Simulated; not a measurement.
# B2V2, PBE0: a self-consistent calculation at fixed positions

Program: an electronic-structure code (development build), plane waves with its own PAW datasets. The cell is strained, with displaced atoms. It was generated, and needn't be a real material.

## Input

Lengths are in Å, energies in eV and positions fractional. Keys for the starting density, mixing and convergence are left out.

```yaml
crystal:
  lattice:
    - [3.097051, -0.037996, 0.007628]
    - [1.598595, -4.017297, 0.043913]
    - [-0.007333, 0.029252, -2.922853]
  atoms:
    - { symbol: B, position: [0.430326, 0.108668, 0.765881] }
    - { symbol: B, position: [0.554244, 0.86382, 0.237629] }
    - { symbol: V, position: [0.143559, 0.690095, 0.749756] }
    - { symbol: V, position: [0.85347, 0.288278, 0.248542] }
kpoints:
  mp_grid: { grid: [4, 3, 4], shift: [0, 0, 0] }
magnetization:
  spin_polarized: false
scf:
  occupations: { method: cold, width: 0.1212 }
hamiltonian:
  pseudopotentials: { kind: paw }
  xc: pbe0
basis:
  ecutwfc: 420
```

## Result

The hybrid ran on the mesh above. Its free energy and density were then corrected to a 6×5×6 mesh, by adding the change that a PBE run showed between the two meshes.

- Free energy: -6138.1599 eV per cell, -1534.5400 eV per atom (its zero depends on the PAW datasets)
- Valence electrons: 32
- k-points at the start of the run: 26
- Spin: not polarised

Electrons near each atom are the smooth valence density's integral over a sphere (radii in Å: B 1.15, V 1.40). The spheres may overlap, only waves up to 11 Å⁻¹ are summed, and the values aren't ionic charges.

| Atom | Electrons |
|---|---|
| B 1 | 3.43 |
| B 2 | 3.43 |
| V 3 | 12.82 |
| V 4 | 12.81 |

Long-wave Fourier components of the smooth valence density, as the integral over the cell of the density times exp(-iG·r), in electrons:

| h k l | d, Å | Re | Im |
|---|---|---|---|
| 0 1 0 | 3.997 | -3.24 | -0.17 |
| 0 0 1 | 2.922 | 0.33 | 0.00 |
| 1 1 0 | 2.912 | 6.72 | 0.37 |
| 1 0 0 | 2.864 | 7.43 | -0.03 |
| 0 1 -1 | 2.382 | 11.7 | 0.69 |
| 0 1 1 | 2.337 | -11.3 | -0.83 |
| 1 1 -1 | 2.075 | 9.96 | 0.74 |
| 1 1 1 | 2.051 | -9.97 | -0.85 |
| 1 0 1 | 2.048 | 9.42 | 0.15 |
| 1 2 0 | 2.045 | -11.3 | -1.70 |
| 1 0 -1 | 2.042 | -9.55 | -0.07 |
| 0 2 0 | 1.998 | -8.94 | -1.22 |
| 1 -1 0 | 1.995 | -10.8 | 0.63 |
| 1 2 -1 | 1.690 | 2.91 | 0.45 |

This state isn't known to be the ground state.
